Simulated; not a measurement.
# Co2Sb2S2, HSE06: a self-consistent calculation at fixed positions

Program: an electronic-structure code (development build), plane waves with its own PAW datasets. The cell is strained, with displaced atoms. It was generated, and needn't be a real material.

## Input

Lengths are in Å, energies in eV and positions fractional. Keys for the starting density, mixing and convergence are left out.

```yaml
crystal:
  lattice:
    - [4.75038, -0.025186, 0.007723]
    - [-0.030246, 5.70441, 0.002626]
    - [0.005718, 0.001619, 3.485346]
  atoms:
    - { symbol: Co, position: [0.263214, 0.009737, 0.976447], spin: 3.0 }
    - { symbol: Co, position: [0.727593, 0.50929, 0.431441], spin: 3.0 }
    - { symbol: Sb, position: [0.04068, 0.369328, 0.983544] }
    - { symbol: Sb, position: [0.969174, 0.864968, 0.577994] }
    - { symbol: S, position: [0.424579, 0.618443, 0.015341] }
    - { symbol: S, position: [0.528727, 0.126885, 0.515412] }
kpoints:
  mp_grid: { grid: [2, 2, 3], shift: [0, 0, 0] }
magnetization:
  spin_polarized: true
scf:
  occupations: { method: fermi_dirac }
hamiltonian:
  pseudopotentials: { kind: paw }
  xc: hse06
basis:
  ecutwfc: 420
```

## Result

The hybrid ran on the mesh above. Its free energy and density were then corrected to a 4×3×5 mesh, by adding the change that a PBE run showed between the two meshes.

- Free energy: -25030.6978 eV per cell, -4171.7830 eV per atom (its zero depends on the PAW datasets)
- Valence electrons: 76
- k-points at the start of the run: 8
- Spin: collinear, with every site's spin moment under 0.01 μB

Electrons near each atom are the smooth valence density's integral over a sphere (radii in Å: Co 1.39, Sb 1.40, S 1.32). The spheres may overlap, only waves up to 11 Å⁻¹ are summed, and the values aren't ionic charges.

| Atom | Electrons |
|---|---|
| Co 1 | 17.74 |
| Co 2 | 17.38 |
| Sb 3 | 13.52 |
| Sb 4 | 13.46 |
| S 5 | 5.66 |
| S 6 | 5.56 |

Long-wave Fourier components of the smooth valence density, as its integral over the cell times exp(-iG·r), in electrons:

| h k l | d, Å | Re | Im |
|---|---|---|---|
| 0 1 0 | 5.704 | -0.41 | -0.01 |
| 1 0 0 | 4.750 | 11.6 | -1.99 |
| 1 -1 0 | 3.669 | 4.10 | -23.5 |
| 1 1 0 | 3.631 | -2.96 | -22.2 |
| 0 0 1 | 3.485 | 2.23 | 1.97 |
| 0 1 1 | 2.975 | 7.55 | -0.53 |
| 0 1 -1 | 2.973 | 10.8 | -19.7 |
| 0 2 0 | 2.852 | 23.1 | 9.12 |
| 1 0 1 | 2.814 | 7.90 | -23.0 |
| 1 0 -1 | 2.806 | -4.67 | -33.3 |
| 1 -1 1 | 2.530 | -10.2 | 13.6 |
| 1 -1 -1 | 2.525 | -7.73 | 11.0 |
| 1 1 1 | 2.518 | -15.2 | -12.3 |
| 1 1 -1 | 2.511 | -3.43 | -12.8 |

This state isn't known to be the ground state. A hybrid can settle in a wrong state on a partly filled d or f shell, so these values are doubtful.
